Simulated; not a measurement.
# HoCo3B2, PBE: a self-consistent calculation at fixed positions

Program: an electronic-structure code (development build), plane waves with its own PAW datasets. The cell is strained, with displaced atoms. It was generated, and needn't be a real material.

## Input

Lengths are in Å, energies in eV and positions fractional. Keys for the starting density, mixing and convergence are left out.

```yaml
crystal:
  lattice:
    - [4.95008, 0.08131, 0.232288]
    - [-2.404623, 4.363609, -0.150479]
    - [0.139938, -0.023884, 2.922517]
  atoms:
    - { symbol: Ho, position: [0.978388, 0.991891, 0.085396], spin: 4.0 }
    - { symbol: Co, position: [0.502579, 0.998778, 0.481498], spin: 3.0 }
    - { symbol: Co, position: [0.498826, 0.522017, 0.502025], spin: 3.0 }
    - { symbol: Co, position: [0.996776, 0.476162, 0.496462], spin: 3.0 }
    - { symbol: B, position: [0.347479, 0.670405, 0.988166] }
    - { symbol: B, position: [0.637113, 0.32704, 0.994852] }
kpoints:
  mp_grid: { grid: [4, 4, 6], shift: [0.0, 0.0, 0.0] }
magnetization:
  spin_polarized: true
scf:
  occupations: { method: gaussian, width: 0.0265 }
hamiltonian:
  pseudopotentials: { kind: paw }
  xc: pbe
basis:
  ecutwfc: 420
```

## Result

- Free energy: -27011.3261 eV per cell, -4501.8877 eV per atom (its zero depends on the PAW datasets)
- Energy extrapolated to zero smearing: -27011.3258 eV per cell
- Valence electrons: 78
- k-points at the start of the run: 52
- Spin: collinear
- Total spin moment of the cell: about 4.2 μB

Electrons near each atom are the smooth valence density's integral over a sphere (radii in Å: Ho 1.40, Co 1.39, B 1.15). The spheres may overlap, only waves up to 11 Å⁻¹ are summed, and the values aren't ionic charges. The spin moments are the program's own, from other spheres that don't overlap.

| Atom | Electrons | Spin moment, μB |
|---|---|---|
| Ho 1 | 19.20 | 3.75 |
| Co 2 | 17.52 | 0.06 |
| Co 3 | 17.75 | 0.04 |
| Co 4 | 17.31 | 0.38 |
| B 5 | 3.29 | -0.01 |
| B 6 | 3.07 | -0.01 |

Long-wave Fourier components of the smooth valence density, as its integral over the cell times exp(-iG·r), in electrons:

| h k l | d, Å | Re | Im |
|---|---|---|---|
| 0 1 0 | 4.402 | 0.30 | 0.79 |
| 1 0 0 | 4.365 | -0.75 | 2.56 |
| 1 -1 0 | 4.242 | 0.17 | 5.69 |
| 0 0 1 | 2.912 | -23.2 | -8.19 |
| 1 1 0 | 2.560 | 2.17 | -1.03 |
| 1 0 1 | 2.511 | 21.0 | -4.13 |
| 1 -1 1 | 2.509 | 21.1 | -6.88 |
| 1 -2 0 | 2.485 | 2.14 | -5.49 |
| 2 -1 0 | 2.466 | 1.94 | 1.71 |
| 0 1 -1 | 2.450 | 19.8 | 7.67 |
| 0 1 1 | 2.409 | 20.0 | -6.49 |
| 1 0 -1 | 2.343 | 18.3 | 5.65 |
| 1 -1 -1 | 2.306 | 18.8 | 1.49 |
| 0 2 0 | 2.201 | 39.6 | 1.38 |

This state isn't known to be the ground state. An open f shell has many self-consistent states, and a run often ends in a higher one.
